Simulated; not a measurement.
# AuBr, a composed functional with spin-orbit coupling: a self-consistent calculation at fixed positions

Program: an electronic-structure code (development build), plane waves with its own PAW datasets. The cell is a known structure type with other elements put in, then strained and with its atoms displaced. It was generated, and needn't be a real material.

## Input

Lengths are in Å, energies in eV and positions fractional. Keys for the starting density, mixing and convergence are left out.

```yaml
crystal:
  lattice:
    - [4.139892, 0.027692, -0.050539]
    - [0.027692, 4.11582, -0.039236]
    - [-0.050539, -0.039236, 3.938968]
  atoms:
    - { symbol: Au, position: [0.033137, 0.025589, 0.044775] }
    - { symbol: Br, position: [0.41958, 0.484276, 0.378169] }
kpoints:
  mp_grid: { grid: [3, 3, 3], shift: [0, 0, 0] }
magnetization:
  noncollinear: true
  spin_orbit: true
scf:
  occupations: { method: gaussian, width: 0.1704 }
hamiltonian:
  pseudopotentials: { kind: paw_fr }
  xc:
    exchange: pbe
    correlation: pbe
    exx: [{ coeff: 0.309, omega: 0.527 }, { coeff: 0.076 }]
basis:
  ecutwfc: 420
```

## Result

The hybrid ran on the mesh above. Its free energy and density were then corrected to a 4×5×5 mesh, by adding the change that a PBE run showed between the two meshes.

- Free energy: -15942.8682 eV per cell, -7971.4341 eV per atom (its zero depends on the PAW datasets)
- Valence electrons: 26
- k-points at the start of the run: 14
- Spin: spinor wavefunctions, with every site's spin moment under 0.01 μB

Electrons near each atom are the smooth valence density's integral over a sphere (radii in Å: Au 1.40, Br 1.40). The spheres may overlap, only waves up to 11 Å⁻¹ are summed, and the values aren't ionic charges.

| Atom | Electrons |
|---|---|
| Au 1 | 17.48 |
| Br 2 | 5.95 |

Long-wave Fourier components of the smooth valence density, as its integral over the cell times exp(-iG·r), in electrons:

| h k l | d, Å | Re | Im |
|---|---|---|---|
| 1 0 0 | 4.139 | 10.3 | -5.20 |
| 0 1 0 | 4.115 | 9.90 | -2.79 |
| 0 0 1 | 3.938 | 10.6 | -6.88 |
| 1 1 0 | 2.937 | 13.0 | -2.67 |
| 1 -1 0 | 2.899 | 13.8 | 0.48 |
| 1 0 -1 | 2.889 | 13.8 | 0.17 |
| 0 1 -1 | 2.873 | 13.2 | -0.21 |
| 1 0 1 | 2.818 | 10.6 | -2.90 |
| 0 1 1 | 2.818 | 11.7 | -2.91 |
| 1 1 -1 | 2.391 | 7.75 | -0.58 |
| 1 -1 -1 | 2.339 | 7.46 | 2.61 |
| 1 -1 1 | 2.330 | 7.98 | -4.24 |
| 1 1 1 | 2.320 | 6.88 | -6.89 |
| 2 0 0 | 2.069 | 7.44 | -2.34 |

This state isn't known to be the ground state.
